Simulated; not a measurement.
# FNi3, revPBE: a self-consistent calculation at fixed positions

Program: an electronic-structure code (development build), plane waves with its own PAW datasets. The cell is a known structure type with other elements put in, at an estimated volume. It was generated, and needn't be a real material.

## Input

Lengths are in Å, energies in eV and positions fractional. Keys for the starting density, mixing and convergence are left out.

```yaml
crystal:
  lattice:
    - [3.71484745, 0.0, 0.0]
    - [0.0, 3.71484745, 0.0]
    - [0.0, 0.0, 3.71484745]
  atoms:
    - { symbol: F, position: [0.0, 0.0, 0.0] }
    - { symbol: Ni, position: [0.5, 0.0, 0.0], spin: 2, spin_axis: [0.0, 0.0, 1.0] }
    - { symbol: Ni, position: [0.0, 0.5, 0.0], spin: -2, spin_axis: [0.0, 0.0, 1.0] }
    - { symbol: Ni, position: [0.0, 0.0, 0.5], spin: 2, spin_axis: [0.0, 0.0, 1.0] }
kpoints:
  mp_grid: { grid: [5, 5, 5], shift: [0.0, 0.0, 0.0] }
magnetization:
  noncollinear: true
  spin_orbit: false
scf:
  occupations: { method: cold, width: 0.0802 }
hamiltonian:
  pseudopotentials: { kind: paw }
  xc: revpbe
basis:
  ecutwfc: 420
```

## Result

- Free energy: -18332.5888 eV per cell, -4583.1472 eV per atom (its zero depends on the PAW datasets)
- Energy extrapolated to zero smearing: -18332.5897 eV per cell
- Valence electrons: 61
- k-points at the start of the run: 18
- Spin: spinor wavefunctions
- Total spin moment of the cell: about (0.0, 0.0, 1.5) μB

Electrons near each atom are the smooth valence density's integral over a sphere (radii in Å: F 0.96, Ni 1.38). The spheres may overlap, only waves up to 11 Å⁻¹ are summed, and the values aren't ionic charges. The spin moments are the program's own, under a smooth weight round each atom that overlaps its neighbours', so an atom can show some of a neighbour's spin and they needn't add up to the total.

| Atom | Electrons | Spin moment (x, y, z), μB |
|---|---|---|
| F 1 | 6.99 | 0.00, 0.00, 0.24 |
| Ni 2 | 18.02 | 0.00, 0.00, 0.52 |
| Ni 3 | 18.02 | 0.00, 0.00, 0.52 |
| Ni 4 | 18.02 | 0.00, 0.00, 0.52 |

Long-wave Fourier components of the smooth valence density, as its integral over the cell times exp(-iG·r), in electrons:

| h k l | d, Å | Re | Im |
|---|---|---|---|
| 0 0 1 | 3.715 | 20.4 | 0.00 |
| 0 1 0 | 3.715 | 20.4 | 0.00 |
| 1 0 0 | 3.715 | 20.4 | 0.00 |
| 0 1 1 | 2.627 | -7.89 | 0.00 |
| 0 1 -1 | 2.627 | -7.89 | 0.00 |
| 1 0 1 | 2.627 | -7.89 | 0.00 |
| 1 0 -1 | 2.627 | -7.89 | 0.00 |
| 1 1 0 | 2.627 | -7.89 | 0.00 |
| 1 -1 0 | 2.627 | -7.89 | 0.00 |
| 1 1 1 | 2.145 | -29.2 | 0.00 |
| 1 1 -1 | 2.145 | -29.2 | 0.00 |
| 1 -1 1 | 2.145 | -29.2 | 0.00 |
| 1 -1 -1 | 2.145 | -29.2 | 0.00 |
| 0 0 2 | 1.857 | 33.4 | 0.00 |

This state isn't known to be the ground state.
